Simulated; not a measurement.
# NbH2, a composed functional: a self-consistent calculation at fixed positions

Program: an electronic-structure code (development build), plane waves with its own PAW datasets. The cell is strained, with displaced atoms. It was generated, and needn't be a real material.

## Input

Lengths are in Å, energies in eV and positions fractional. Keys for the starting density, mixing and convergence are left out.

```yaml
crystal:
  lattice:
    - [-0.001374, 2.319093, 2.328184]
    - [2.310234, 0.026164, 2.300647]
    - [2.366437, 2.347759, -0.03004]
  atoms:
    - { symbol: Nb, position: [0.973883, 0.049663, 0.970172] }
    - { symbol: H, position: [0.269958, 0.217511, 0.261772] }
    - { symbol: H, position: [0.743648, 0.784841, 0.774094] }
kpoints:
  mp_grid: { grid: [7, 7, 7], shift: [0.0, 0.0, 0.0] }
magnetization:
  spin_polarized: false
scf:
  occupations: { method: cold, width: 0.0895 }
  lower_state_search: "off"
hamiltonian:
  pseudopotentials: { kind: paw }
  xc: { exchange: r2scan, correlation: pbe }
basis:
  ecutwfc: 500
```

## Result

- Free energy: -4595.8038 eV per cell, -1531.9346 eV per atom (its zero depends on the PAW datasets)
- Energy extrapolated to zero smearing: -4595.8033 eV per cell
- Valence electrons: 15
- k-points at the start of the run: 172
- Spin: not polarised

Electrons near each atom are the smooth valence density's integral over a sphere (radii in Å: Nb 1.40, H 0.66). The spheres may overlap, only waves up to 11 Å⁻¹ are summed, and the values aren't ionic charges.

| Atom | Electrons |
|---|---|
| Nb 1 | 11.37 |
| H 2 | 0.75 |
| H 3 | 0.76 |

Long-wave Fourier components of the smooth valence density, as its integral over the cell times exp(-iG·r), in electrons:

| h k l | d, Å | Re | Im |
|---|---|---|---|
| 0 0 1 | 2.734 | 5.97 | 1.14 |
| 1 0 0 | 2.689 | 5.70 | 0.98 |
| 1 1 1 | 2.688 | 5.66 | 0.28 |
| 0 1 0 | 2.648 | 5.74 | -1.78 |
| 0 1 1 | 2.338 | 3.76 | -0.48 |
| 1 1 0 | 2.329 | 3.68 | -0.66 |
| 1 0 1 | 2.320 | 3.42 | 1.85 |
| 1 0 -1 | 1.671 | 3.17 | -0.01 |
| 1 1 2 | 1.667 | 3.07 | 0.34 |
| 0 1 -1 | 1.644 | 2.76 | -1.05 |
| 2 1 1 | 1.643 | 2.98 | 0.32 |
| 1 2 1 | 1.630 | 2.83 | -0.73 |
| 1 -1 0 | 1.628 | 2.70 | 1.02 |
| 0 1 2 | 1.427 | 1.36 | 0.11 |

This state isn't known to be the ground state.
